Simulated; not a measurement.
# SrY2Bi2, PBE with spin-orbit coupling: a self-consistent calculation at fixed positions

Program: an electronic-structure code (development build), plane waves with its own PAW datasets. The cell is a known structure type with other elements put in, then strained and with its atoms displaced. It was generated, and needn't be a real material.

## Input

Lengths are in Å, energies in eV and positions fractional. Keys for the starting density, mixing and convergence are left out.

```yaml
crystal:
  lattice:
    - [2.459102, 4.237681, -0.015103]
    - [-2.436365, 4.224554, -0.036288]
    - [0.03519, -0.049285, 8.043993]
  atoms:
    - { symbol: Sr, position: [0.015936, 0.955875, 0.02178] }
    - { symbol: "Y", position: [0.387051, 0.235027, 0.610712] }
    - { symbol: "Y", position: [0.707404, 0.627309, 0.367148] }
    - { symbol: Bi, position: [0.258226, 0.361102, 0.205669] }
    - { symbol: Bi, position: [0.651956, 0.633226, 0.684027] }
kpoints:
  mp_grid: { grid: [4, 4, 3], shift: [0.5, 0.0, 0.5] }
magnetization:
  noncollinear: true
  spin_orbit: true
scf:
  occupations: { method: fermi_dirac }
hamiltonian:
  pseudopotentials: { kind: paw_fr }
  xc: pbe
basis:
  ecutwfc: 420
```

## Result

- Free energy: -36120.2696 eV per cell, -7224.0539 eV per atom (its zero depends on the PAW datasets)
- Energy extrapolated to zero smearing: -36120.1820 eV per cell
- Valence electrons: 62
- k-points at the start of the run: 24
- Spin: spinor wavefunctions, with every site's spin moment under 0.01 μB

Electrons near each atom are the smooth valence density's integral over a sphere (radii in Å: Sr 1.40, Y 1.40, Bi 1.40). The spheres may overlap, only waves up to 11 Å⁻¹ are summed, and the values aren't ionic charges.

| Atom | Electrons |
|---|---|
| Sr 1 | 8.06 |
| Y 2 | 9.07 |
| Y 3 | 9.16 |
| Bi 4 | 13.21 |
| Bi 5 | 13.35 |

Long-wave Fourier components of the smooth valence density, as its integral over the cell times exp(-iG·r), in electrons:

| h k l | d, Å | Re | Im |
|---|---|---|---|
| 0 0 1 | 8.043 | -7.11 | -2.84 |
| 1 0 0 | 4.247 | -7.77 | -0.27 |
| 1 1 0 | 4.231 | -12.8 | -3.26 |
| 0 1 0 | 4.227 | -12.2 | -0.47 |
| 0 0 2 | 4.022 | -9.18 | -14.7 |
| 1 1 -1 | 3.763 | 2.08 | 3.42 |
| 0 1 -1 | 3.763 | 15.0 | -4.71 |
| 1 0 1 | 3.758 | 3.33 | -15.0 |
| 1 0 -1 | 3.754 | 22.3 | -0.02 |
| 1 1 1 | 3.726 | 18.5 | 10.5 |
| 0 1 1 | 3.721 | 2.83 | 1.42 |
| 0 1 -2 | 2.934 | 19.6 | -0.20 |
| 1 1 -2 | 2.933 | 4.47 | -1.67 |
| 1 0 2 | 2.922 | -0.71 | 5.62 |

A later search on this cell and these settings reached a state 2.0 meV per atom lower, so the state above isn't the ground state.
